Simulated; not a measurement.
# Ir2Sn2, a composed functional: a self-consistent calculation at fixed positions

Program: an electronic-structure code (development build), plane waves with its own PAW datasets. The cell is strained, with displaced atoms. It was generated, and needn't be a real material.

## Input

Lengths are in Å, energies in eV and positions fractional. Keys for the starting density, mixing and convergence are left out.

```yaml
crystal:
  lattice:
    - [2.023219, 3.478944, 0.014607]
    - [-2.068751, 3.505232, -0.041512]
    - [0.079385, -0.021974, 5.454064]
  atoms:
    - { symbol: Ir, position: [0.977691, 0.984965, 0.974631] }
    - { symbol: Ir, position: [0.96615, 0.044794, 0.464313] }
    - { symbol: Sn, position: [0.279893, 0.38684, 0.211159] }
    - { symbol: Sn, position: [0.693831, 0.657128, 0.763365] }
kpoints:
  mp_grid: { grid: [5, 5, 4], shift: [0.0, 0.0, 0.0] }
magnetization:
  spin_polarized: false
scf:
  occupations: { method: fermi_dirac, width: 0.0191 }
  lower_state_search: "off"
hamiltonian:
  pseudopotentials: { kind: paw }
  xc: { exchange: r2scan, correlation: pbe }
basis:
  ecutwfc: 500
```

## Result

- Free energy: -35970.1820 eV per cell, -8992.5455 eV per atom (its zero depends on the PAW datasets)
- Energy extrapolated to zero smearing: -35970.1807 eV per cell
- Valence electrons: 62
- k-points at the start of the run: 51
- Spin: not polarised

Electrons near each atom are the smooth valence density's integral over a sphere (radii in Å: Ir 1.40, Sn 1.40). The spheres may overlap, only waves up to 11 Å⁻¹ are summed, and the values aren't ionic charges.

| Atom | Electrons |
|---|---|
| Ir 1 | 16.37 |
| Ir 2 | 16.06 |
| Sn 3 | 12.46 |
| Sn 4 | 12.48 |

Long-wave Fourier components of the smooth valence density, as its integral over the cell times exp(-iG·r), in electrons:

| h k l | d, Å | Re | Im |
|---|---|---|---|
| 0 0 1 | 5.452 | 3.90 | -0.61 |
| 0 1 0 | 3.549 | 10.5 | -0.42 |
| 1 0 0 | 3.510 | 17.7 | 3.62 |
| 1 1 0 | 3.492 | 12.5 | 2.47 |
| 0 1 -1 | 3.014 | 11.3 | 2.09 |
| 1 0 1 | 2.979 | -15.3 | -3.86 |
| 1 1 -1 | 2.951 | -14.1 | 5.62 |
| 0 1 1 | 2.937 | -13.7 | 3.88 |
| 1 1 1 | 2.930 | 11.0 | 2.59 |
| 1 0 -1 | 2.924 | 14.4 | -0.03 |
| 0 0 2 | 2.726 | 2.70 | 4.54 |
| 0 1 -2 | 2.192 | 21.3 | -8.99 |
| 1 0 2 | 2.175 | 10.4 | 6.81 |
| 1 1 -2 | 2.157 | 14.9 | -4.31 |

This state isn't known to be the ground state.
